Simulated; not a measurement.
# GeSrLi2S4, r2SCAN: a self-consistent calculation at fixed positions

Program: an electronic-structure code (development build), plane waves with its own PAW datasets. The cell is a known structure type with other elements put in, at an estimated volume. It was generated, and needn't be a real material.

## Input

Lengths are in Å, energies in eV and positions fractional. Keys for the starting density, mixing and convergence are left out.

```yaml
crystal:
  lattice:
    - [-3.292363, 3.292363, 3.914842]
    - [3.292363, -3.292363, 3.914842]
    - [3.292363, 3.292363, -3.914842]
  atoms:
    - { symbol: Ge, position: [0.0, 0.0, 0.0] }
    - { symbol: Sr, position: [0.5, 0.5, 0.0] }
    - { symbol: Li, position: [0.25, 0.75, 0.5] }
    - { symbol: Li, position: [0.75, 0.25, 0.5] }
    - { symbol: S, position: [0.03526, 0.03526, 0.4132] }
    - { symbol: S, position: [0.96474, 0.37794, 0.0] }
    - { symbol: S, position: [0.62206, 0.62206, 0.5868] }
    - { symbol: S, position: [0.37794, 0.96474, 0.0] }
kpoints:
  mp_grid: { grid: [4, 4, 4], shift: [0.0, 0.0, 0.0] }
magnetization:
  spin_polarized: false
scf:
  occupations: { method: fermi_dirac }
  lower_state_search: "off"
hamiltonian:
  pseudopotentials: { kind: paw }
  xc: r2scan
basis:
  ecutwfc: 500
```

## Result

- Free energy: -11902.6235 eV per cell, -1487.8279 eV per atom (its zero depends on the PAW datasets)
- Energy extrapolated to zero smearing: -11902.6235 eV per cell
- Valence electrons: 54
- k-points at the start of the run: 13
- Spin: not polarised

Electrons near each atom are the smooth valence density's integral over a sphere (radii in Å: Ge 1.40, Sr 1.40, Li 1.40, S 1.32). The spheres may overlap, only waves up to 11 Å⁻¹ are summed, and the values aren't ionic charges.

| Atom | Electrons |
|---|---|
| Ge 1 | 12.98 |
| Sr 2 | 7.97 |
| Li 3 | 2.87 |
| Li 4 | 2.87 |
| S 5 | 5.35 |
| S 6 | 5.35 |
| S 7 | 5.35 |
| S 8 | 5.35 |

Long-wave Fourier components of the smooth valence density, as its integral over the cell times exp(-iG·r), in electrons:

| h k l | d, Å | Re | Im |
|---|---|---|---|
| 0 1 0 | 5.040 | 7.02 | 0.00 |
| 0 1 -1 | 5.040 | 7.02 | 0.00 |
| 1 0 0 | 5.040 | 7.02 | 0.00 |
| 1 0 -1 | 5.040 | 7.02 | 0.00 |
| 0 0 1 | 4.656 | 15.0 | 0.00 |
| 1 -1 0 | 4.656 | 15.0 | 0.00 |
| 1 1 -1 | 3.915 | 4.23 | 0.00 |
| 1 -1 1 | 3.292 | 8.40 | 0.00 |
| 1 -1 -1 | 3.292 | 8.40 | 0.00 |
| 0 2 -1 | 2.996 | 17.5 | 8.31 |
| 1 1 0 | 2.996 | 17.5 | -8.31 |
| 1 1 -2 | 2.996 | 17.5 | -8.31 |
| 2 0 -1 | 2.996 | 17.5 | 8.31 |
| 0 1 1 | 2.756 | 3.95 | -4.11 |

This state isn't known to be the ground state.
